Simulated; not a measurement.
# FeF6Cs2Na, PBEsol with spin-orbit coupling: a self-consistent calculation at fixed positions

Program: an electronic-structure code (development build), plane waves with its own PAW datasets. The cell is a known structure type with other elements put in, then strained and with its atoms displaced. It was generated, and needn't be a real material.

## Input

Lengths are in Å, energies in eV and positions fractional. Keys for the starting density, mixing and convergence are left out.

```yaml
crystal:
  lattice:
    - [0.033218, 4.362337, 4.289592]
    - [4.357495, -0.024877, 4.347687]
    - [4.254701, 4.317638, 0.077917]
  atoms:
    - { symbol: Fe, position: [0.970115, 0.021669, 0.001872] }
    - { symbol: F, position: [0.734357, 0.283812, 0.255838] }
    - { symbol: F, position: [0.226161, 0.768812, 0.243698] }
    - { symbol: F, position: [0.248394, 0.766012, 0.762205] }
    - { symbol: F, position: [0.767766, 0.211272, 0.771944] }
    - { symbol: F, position: [0.260481, 0.259335, 0.761193] }
    - { symbol: F, position: [0.780359, 0.785808, 0.230032] }
    - { symbol: Cs, position: [0.289842, 0.263721, 0.168222] }
    - { symbol: Cs, position: [0.746619, 0.714655, 0.749378] }
    - { symbol: Na, position: [0.481424, 0.473607, 0.502018] }
kpoints:
  mp_grid: { grid: [4, 4, 4], shift: [0.0, 0.0, 0.5] }
magnetization:
  noncollinear: true
  spin_orbit: true
scf:
  occupations: { method: fermi_dirac }
hamiltonian:
  pseudopotentials: { kind: paw_fr }
  xc: pbesol
basis:
  ecutwfc: 420
```

## Result

- Free energy: -21912.8533 eV per cell, -2191.2853 eV per atom (its zero depends on the PAW datasets)
- Energy extrapolated to zero smearing: -21912.7224 eV per cell
- Valence electrons: 85
- k-points at the start of the run: 32
- Spin: spinor wavefunctions, with every site's spin moment under 0.01 μB

Electrons near each atom are the smooth valence density's integral over a sphere (radii in Å: Fe 1.40, F 0.96, Cs 1.40, Na 1.40). The spheres may overlap, only waves up to 11 Å⁻¹ are summed, and the values aren't ionic charges.

| Atom | Electrons |
|---|---|
| Fe 1 | 15.69 |
| F 2 | 6.67 |
| F 3 | 6.64 |
| F 4 | 6.63 |
| F 5 | 6.68 |
| F 6 | 6.69 |
| F 7 | 6.67 |
| Cs 8 | 6.75 |
| Cs 9 | 6.72 |
| Na 10 | 9.07 |

Long-wave Fourier components of the smooth valence density, as the integral over the cell of the density times exp(-iG·r), in electrons:

| h k l | d, Å | Re | Im |
|---|---|---|---|
| 0 1 0 | 5.045 | 6.76 | -3.19 |
| 1 1 1 | 5.007 | 7.75 | -1.73 |
| 1 0 0 | 4.953 | 6.02 | 1.57 |
| 0 0 1 | 4.886 | 11.3 | 0.62 |
| 1 0 1 | 4.352 | 23.0 | 0.69 |
| 0 1 1 | 4.287 | 23.3 | -2.61 |
| 1 1 0 | 4.278 | 23.5 | 6.31 |
| 1 -1 0 | 3.079 | 13.4 | 0.42 |
| 1 2 1 | 3.078 | 13.5 | 12.2 |
| 2 1 1 | 3.058 | 13.2 | 8.02 |
| 0 1 -1 | 3.043 | 13.0 | -1.71 |
| 1 1 2 | 3.030 | 12.1 | 4.96 |
| 1 0 -1 | 2.981 | 12.0 | 2.32 |
| 1 -1 1 | 2.633 | 0.82 | 3.98 |

A later search on this cell and these settings reached a state 192 meV per atom lower, so the state above isn't the ground state.
